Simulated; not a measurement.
# Ti4Cl12, PBE: a self-consistent calculation at fixed positions

Program: an electronic-structure code (development build), plane waves with its own PAW datasets. The cell is a slab in vacuum. It was generated, and needn't be a real material.

## Input

Lengths are in Å, energies in eV and positions fractional. Keys for the starting density, mixing and convergence are left out.

```yaml
crystal:
  lattice:
    - [11.500752, 0.0, 0.0]
    - [0.007722, -6.164878, 0.0]
    - [0.0, 0.0, 15.024515]
  atoms:
    - { symbol: Ti, position: [0.261598, 0.250481, 0.167284] }
    - { symbol: Ti, position: [0.747792, 0.230978, 0.162743] }
    - { symbol: Ti, position: [0.252691, 0.754692, 0.055313] }
    - { symbol: Ti, position: [0.756337, 0.720416, 0.281142] }
    - { symbol: Cl, position: [0.375862, 0.389735, 0.282946] }
    - { symbol: Cl, position: [0.369348, 0.899327, 0.163628] }
    - { symbol: Cl, position: [0.368303, 0.419604, 0.061217] }
    - { symbol: Cl, position: [0.136757, 0.068377, 0.2797] }
    - { symbol: Cl, position: [0.141458, 0.56555, 0.164766] }
    - { symbol: Cl, position: [0.129985, 0.066251, 0.059479] }
    - { symbol: Cl, position: [0.627969, 0.089722, 0.062797] }
    - { symbol: Cl, position: [0.638583, 0.564431, 0.173309] }
    - { symbol: Cl, position: [0.639795, 0.061603, 0.278379] }
    - { symbol: Cl, position: [0.866196, 0.39519, 0.05551] }
    - { symbol: Cl, position: [0.871827, 0.90643, 0.168314] }
    - { symbol: Cl, position: [0.867515, 0.415387, 0.280135] }
kpoints:
  mp_grid: { grid: [2, 3, 1], shift: [0.5, 0.0, 0.0] }
magnetization:
  spin_polarized: false
scf:
  occupations: { method: fermi_dirac }
  lower_state_search: "off"
hamiltonian:
  pseudopotentials: { kind: paw }
  xc: pbe
basis:
  ecutwfc: 420
```

## Result

- Free energy: -22973.0810 eV per cell, -1435.8176 eV per atom (its zero depends on the PAW datasets)
- Energy extrapolated to zero smearing: -22972.7076 eV per cell
- Valence electrons: 132
- k-points at the start of the run: 3
- Spin: not polarised

Electrons near each atom are the smooth valence density's integral over a sphere (radii in Å: Ti 1.40, Cl 1.28). The spheres may overlap, only waves up to 11 Å⁻¹ are summed, and the values aren't ionic charges.

| Atom | Electrons |
|---|---|
| Ti 1 | 10.96 |
| Ti 2 | 11.05 |
| Ti 3 | 10.86 |
| Ti 4 | 10.86 |
| Cl 5 | 6.18 |
| Cl 6 | 6.24 |
| Cl 7 | 6.29 |
| Cl 8 | 6.15 |
| Cl 9 | 6.24 |
| Cl 10 | 6.24 |
| Cl 11 | 6.22 |
| Cl 12 | 6.26 |
| Cl 13 | 6.25 |
| Cl 14 | 6.18 |
| Cl 15 | 6.21 |
| Cl 16 | 6.27 |

Long-wave Fourier components of the smooth valence density, as its integral over the cell times exp(-iG·r), in electrons:

| h k l | d, Å | Re | Im |
|---|---|---|---|
| 0 0 1 | 15.024 | 54.2 | -96.0 |
| 1 0 0 | 11.501 | -0.97 | 0.15 |
| 1 0 1 | 9.132 | 6.39 | -11.2 |
| 1 0 -1 | 9.132 | -7.53 | -13.0 |
| 0 0 2 | 7.512 | -29.9 | -51.1 |
| 1 0 2 | 6.289 | -10.1 | -16.2 |
| 1 0 -2 | 6.289 | 10.9 | -18.7 |
| 0 1 0 | 6.165 | 0.29 | -12.7 |
| 2 0 0 | 5.750 | -46.8 | 2.55 |
| 0 1 1 | 5.703 | -8.63 | -5.74 |
| 0 1 -1 | 5.703 | 11.0 | -6.11 |
| 1 1 0 | 5.436 | 1.49 | 0.20 |
| 1 -1 0 | 5.431 | -0.26 | -2.74 |
| 2 0 1 | 5.370 | -18.0 | 36.0 |

This state isn't known to be the ground state.
